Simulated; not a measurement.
# Rh4Ba2P8, a composed functional: a self-consistent calculation at fixed positions

Program: an electronic-structure code (development build), plane waves with its own PAW datasets. The cell is a known structure type with other elements put in, then strained and with its atoms displaced. It was generated, and needn't be a real material.

## Input

Lengths are in Å, energies in eV and positions fractional. Keys for the starting density, mixing and convergence are left out.

```yaml
crystal:
  lattice:
    - [-3.079475, 4.075466, 0.022888]
    - [3.247116, 0.179598, 10.813802]
    - [3.216101, 4.175884, 0.082156]
  atoms:
    - { symbol: Rh, position: [0.243893, 0.569641, 0.975236] }
    - { symbol: Rh, position: [0.938835, 0.924231, 0.2988] }
    - { symbol: Rh, position: [0.720034, 0.439248, 0.037964] }
    - { symbol: Rh, position: [0.04352, 0.086516, 0.703765] }
    - { symbol: Ba, position: [0.126745, 0.245474, 0.144775] }
    - { symbol: Ba, position: [0.873729, 0.734818, 0.872911] }
    - { symbol: P, position: [0.142286, 0.596993, 0.395219] }
    - { symbol: P, position: [0.494812, 0.595996, 0.519973] }
    - { symbol: P, position: [0.5004, 0.891109, 0.501415] }
    - { symbol: P, position: [0.371659, 0.899291, 0.130514] }
    - { symbol: P, position: [0.867869, 0.39864, 0.608661] }
    - { symbol: P, position: [0.563833, 0.411409, 0.496299] }
    - { symbol: P, position: [0.513987, 0.100053, 0.504963] }
    - { symbol: P, position: [0.612076, 0.099865, 0.872741] }
kpoints:
  mp_grid: { grid: [4, 2, 4], shift: [0.0, 0.5, 0.0] }
magnetization:
  spin_polarized: false
scf:
  occupations: { method: fermi_dirac, width: 0.0112 }
  lower_state_search: "off"
hamiltonian:
  pseudopotentials: { kind: paw }
  xc: { exchange: { pbe: 0.4, b88: 0.6 }, correlation: pbe }
basis:
  ecutwfc: 420
```

## Result

- Free energy: -43640.6903 eV per cell, -3117.1922 eV per atom (its zero depends on the PAW datasets)
- Energy extrapolated to zero smearing: -43640.6879 eV per cell
- Valence electrons: 128
- k-points at the start of the run: 16
- Spin: not polarised

Electrons near each atom are the smooth valence density's integral over a sphere (radii in Å: Rh 1.40, Ba 1.40, P 1.39). The spheres may overlap, only waves up to 11 Å⁻¹ are summed, and the values aren't ionic charges.

| Atom | Electrons |
|---|---|
| Rh 1 | 16.40 |
| Rh 2 | 16.44 |
| Rh 3 | 16.34 |
| Rh 4 | 16.37 |
| Ba 5 | 7.41 |
| Ba 6 | 7.43 |
| P 7 | 4.95 |
| P 8 | 4.96 |
| P 9 | 4.91 |
| P 10 | 4.76 |
| P 11 | 5.22 |
| P 12 | 5.39 |
| P 13 | 4.79 |
| P 14 | 4.93 |

Long-wave Fourier components of the smooth valence density, as its integral over the cell times exp(-iG·r), in electrons:

| h k l | d, Å | Re | Im |
|---|---|---|---|
| 0 1 0 | 10.780 | -2.52 | 0.14 |
| 0 2 0 | 5.390 | 30.8 | -3.79 |
| 0 1 1 | 4.979 | -18.1 | 1.18 |
| 0 0 1 | 4.914 | 13.6 | -1.05 |
| 1 0 0 | 4.803 | 19.7 | 2.38 |
| 1 -1 0 | 4.802 | 13.1 | 0.21 |
| 0 2 1 | 4.208 | 29.4 | -3.90 |
| 1 0 1 | 4.123 | 3.05 | -1.39 |
| 0 1 -1 | 4.093 | -30.0 | 1.11 |
| 1 1 0 | 4.064 | 21.2 | -0.12 |
| 1 -2 0 | 4.063 | 27.2 | 6.26 |
| 1 1 1 | 3.883 | 9.00 | 1.27 |
| 1 -1 1 | 3.820 | -13.6 | -3.37 |
| 0 3 0 | 3.593 | -7.45 | 0.52 |

This state isn't known to be the ground state.
